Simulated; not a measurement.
# Br2N2Zr2, r2SCAN: a self-consistent calculation at fixed positions

Program: an electronic-structure code (development build), plane waves with its own PAW datasets. The cell is a known structure type with other elements put in, then strained and with its atoms displaced. It was generated, and needn't be a real material.

## Input

Lengths are in Å, energies in eV and positions fractional. Keys for the starting density, mixing and convergence are left out.

```yaml
crystal:
  lattice:
    - [1.905639, 3.20932, -0.003524]
    - [-1.884784, 3.19728, -0.045155]
    - [0.099601, -2.207467, 9.436001]
  atoms:
    - { symbol: Br, position: [0.388898, 0.41756, 0.163663] }
    - { symbol: Br, position: [0.611541, 0.567621, 0.825161] }
    - { symbol: "N", position: [0.247154, 0.15393, 0.606981] }
    - { symbol: "N", position: [0.756922, 0.769327, 0.385094] }
    - { symbol: Zr, position: [0.161223, 0.115633, 0.371726] }
    - { symbol: Zr, position: [0.857374, 0.904791, 0.664865] }
kpoints:
  mp_grid: { grid: [6, 6, 2], shift: [0.5, 0.0, 0.0] }
magnetization:
  spin_polarized: false
scf:
  occupations: { method: fermi_dirac }
  lower_state_search: "off"
hamiltonian:
  pseudopotentials: { kind: paw }
  xc: r2scan
basis:
  ecutwfc: 500
```

## Result

- Free energy: -14754.3020 eV per cell, -2459.0503 eV per atom (its zero depends on the PAW datasets)
- Energy extrapolated to zero smearing: -14754.3020 eV per cell
- Valence electrons: 48
- k-points at the start of the run: 36
- Spin: not polarised

Electrons near each atom are the smooth valence density's integral over a sphere (radii in Å: Br 1.40, N 1.02, Zr 1.40). The spheres may overlap, only waves up to 11 Å⁻¹ are summed, and the values aren't ionic charges.

| Atom | Electrons |
|---|---|
| Br 1 | 6.17 |
| Br 2 | 6.34 |
| N 3 | 5.00 |
| N 4 | 4.98 |
| Zr 5 | 10.24 |
| Zr 6 | 10.19 |

Long-wave Fourier components of the smooth valence density, as its integral over the cell times exp(-iG·r), in electrons:

| h k l | d, Å | Re | Im |
|---|---|---|---|
| 0 0 1 | 9.417 | -14.3 | 1.44 |
| 0 0 2 | 4.709 | -8.00 | 0.61 |
| 1 0 0 | 3.254 | 2.51 | -0.41 |
| 0 1 0 | 3.221 | 6.75 | -0.28 |
| 0 1 -1 | 3.188 | -6.49 | -1.43 |
| 1 1 -1 | 3.188 | 9.73 | 0.59 |
| 1 0 -1 | 3.179 | 0.04 | 0.33 |
| 0 0 3 | 3.139 | 8.24 | -4.38 |
| 1 1 0 | 3.113 | -4.79 | -1.36 |
| 1 0 1 | 2.981 | -12.4 | 1.84 |
| 1 1 -2 | 2.934 | -14.8 | -0.78 |
| 0 1 1 | 2.924 | -13.2 | 2.16 |
| 0 1 -2 | 2.852 | 2.36 | -0.25 |
| 1 0 -2 | 2.817 | 1.47 | -2.52 |

This state isn't known to be the ground state.
